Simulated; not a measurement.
# CaCuO2, a composed functional: a self-consistent calculation at fixed positions

Program: an electronic-structure code (development build), plane waves with its own PAW datasets. The cell matches entry 1525980 of the Crystallography Open Database, at 0.971 times its volume per atom.

## Input

Lengths are in Å, energies in eV and positions fractional. Keys for the starting density, mixing and convergence are left out.

```yaml
crystal:
  lattice:
    - [3.85839962, 0.0, 0.0]
    - [0.0, 3.85839962, 0.0]
    - [0.0, 0.0, 3.17919455]
  atoms:
    - { symbol: Ca, position: [0.5, 0.5, 0.5] }
    - { symbol: Cu, position: [0.0, 0.0, 0.0] }
    - { symbol: O, position: [0.0, 0.5, 0.0] }
    - { symbol: O, position: [0.5, 0.0, 0.0] }
kpoints:
  mp_grid: { grid: [5, 5, 6], shift: [0.5, 0.5, 0.0] }
magnetization:
  spin_polarized: false
scf:
  occupations: { method: methfessel_paxton, width: 0.0227 }
  lower_state_search: "off"
hamiltonian:
  pseudopotentials: { kind: paw }
  xc:
    exchange: { pbe: { weight: 1.0, kappa: 1.267, mu: 0.223 } }
    correlation: pbesol
basis:
  ecutwfc: 420
```

## Result

- Free energy: -9603.0423 eV per cell, -2400.7606 eV per atom (its zero depends on the PAW datasets)
- Energy extrapolated to zero smearing: -9603.0423 eV per cell
- Valence electrons: 41
- k-points at the start of the run: 24
- Spin: not polarised

Electrons near each atom are the smooth valence density's integral over a sphere (radii in Å: Ca 1.40, Cu 1.40, O 0.95). The spheres may overlap, only waves up to 11 Å⁻¹ are summed, and the values aren't ionic charges.

| Atom | Electrons |
|---|---|
| Ca 1 | 8.58 |
| Cu 2 | 19.20 |
| O 3 | 5.70 |
| O 4 | 5.70 |

Long-wave Fourier components of the smooth valence density, as its integral over the cell times exp(-iG·r), in electrons:

| h k l | d, Å | Re | Im |
|---|---|---|---|
| 0 1 0 | 3.858 | 9.06 | 0.00 |
| 1 0 0 | 3.858 | 9.06 | 0.00 |
| 0 0 1 | 3.179 | 18.3 | 0.00 |
| 1 1 0 | 2.728 | 10.5 | 0.00 |
| 1 -1 0 | 2.728 | 10.5 | 0.00 |
| 0 1 1 | 2.454 | 17.7 | 0.00 |
| 0 1 -1 | 2.454 | 17.7 | 0.00 |
| 1 0 1 | 2.454 | 17.7 | 0.00 |
| 1 0 -1 | 2.454 | 17.7 | 0.00 |
| 1 1 1 | 2.070 | 1.59 | 0.00 |
| 1 1 -1 | 2.070 | 1.59 | 0.00 |
| 1 -1 1 | 2.070 | 1.59 | 0.00 |
| 1 -1 -1 | 2.070 | 1.59 | 0.00 |
| 0 2 0 | 1.929 | 20.3 | 0.00 |

This state isn't known to be the ground state.
